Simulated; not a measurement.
# F6VHf, PBE with spin-orbit coupling: a self-consistent calculation at fixed positions

Program: an electronic-structure code (development build), plane waves with its own PAW datasets. The cell matches entry 1532184 of the Crystallography Open Database, at 0.988 times its volume per atom.

## Input

Lengths are in Å, energies in eV and positions fractional. Keys for the starting density, mixing and convergence are left out.

```yaml
crystal:
  lattice:
    - [0.0, 4.00540521, 4.00540521]
    - [4.00540521, 0.0, 4.00540521]
    - [4.00540521, 4.00540521, 0.0]
  atoms:
    - { symbol: F, position: [0.24491, 0.24491, 0.75509] }
    - { symbol: F, position: [0.75509, 0.75509, 0.24491] }
    - { symbol: F, position: [0.75509, 0.24491, 0.24491] }
    - { symbol: F, position: [0.24491, 0.75509, 0.75509] }
    - { symbol: F, position: [0.24491, 0.75509, 0.24491] }
    - { symbol: F, position: [0.75509, 0.24491, 0.75509] }
    - { symbol: V, position: [0.5, 0.5, 0.5], spin: 2, spin_axis: [0.12013, 0.7579, -0.64121] }
    - { symbol: Hf, position: [0.0, 0.0, 0.0] }
kpoints:
  mp_grid: { grid: [4, 4, 4], shift: [0.0, 0.0, 0.0] }
magnetization:
  noncollinear: true
  spin_orbit: true
scf:
  occupations: { method: gaussian, width: 0.1958 }
hamiltonian:
  pseudopotentials: { kind: paw_fr }
  xc: pbe
basis:
  ecutwfc: 420
```

## Result

- Free energy: -23512.2284 eV per cell, -2939.0286 eV per atom (its zero depends on the PAW datasets)
- Energy extrapolated to zero smearing: -23512.2284 eV per cell
- Valence electrons: 81
- k-points at the start of the run: 36
- Spin: spinor wavefunctions
- Total spin moment of the cell: about (0.4, 2.3, -1.9) μB

Electrons near each atom are the smooth valence density's integral over a sphere (radii in Å: F 0.96, V 1.40, Hf 1.40). The spheres may overlap, only waves up to 11 Å⁻¹ are summed, and the values aren't ionic charges. The spin moments are the program's own, under a smooth weight round each atom that overlaps its neighbours', so an atom can show some of a neighbour's spin and they needn't add up to the total.

| Atom | Electrons | Spin moment (x, y, z), μB |
|---|---|---|
| F 1 | 6.78 | 0.01, 0.09, -0.08 |
| F 2 | 6.78 | 0.01, 0.09, -0.08 |
| F 3 | 6.78 | 0.01, 0.09, -0.08 |
| F 4 | 6.78 | 0.01, 0.09, -0.08 |
| F 5 | 6.78 | 0.01, 0.09, -0.08 |
| F 6 | 6.78 | 0.01, 0.09, -0.08 |
| V 7 | 12.39 | 0.29, 1.81, -1.53 |
| Hf 8 | 24.82 | 0.01, 0.04, -0.03 |

Long-wave Fourier components of the smooth valence density, as its integral over the cell times exp(-iG·r), in electrons:

| h k l | d, Å | Re | Im |
|---|---|---|---|
| 0 0 1 | 4.625 | 12.0 | 0.00 |
| 0 1 0 | 4.625 | 12.0 | 0.00 |
| 1 0 0 | 4.625 | 12.0 | 0.00 |
| 1 1 1 | 4.625 | 12.0 | 0.00 |
| 0 1 1 | 4.005 | 42.1 | 0.00 |
| 1 0 1 | 4.005 | 42.1 | 0.00 |
| 1 1 0 | 4.005 | 42.1 | 0.00 |
| 0 1 -1 | 2.832 | 14.1 | 0.00 |
| 1 0 -1 | 2.832 | 14.1 | 0.00 |
| 1 1 2 | 2.832 | 14.1 | 0.00 |
| 1 2 1 | 2.832 | 14.1 | 0.00 |
| 1 -1 0 | 2.832 | 14.1 | 0.00 |
| 2 1 1 | 2.832 | 14.1 | 0.00 |
| 1 1 -1 | 2.415 | 7.38 | 0.00 |

This state isn't known to be the ground state.
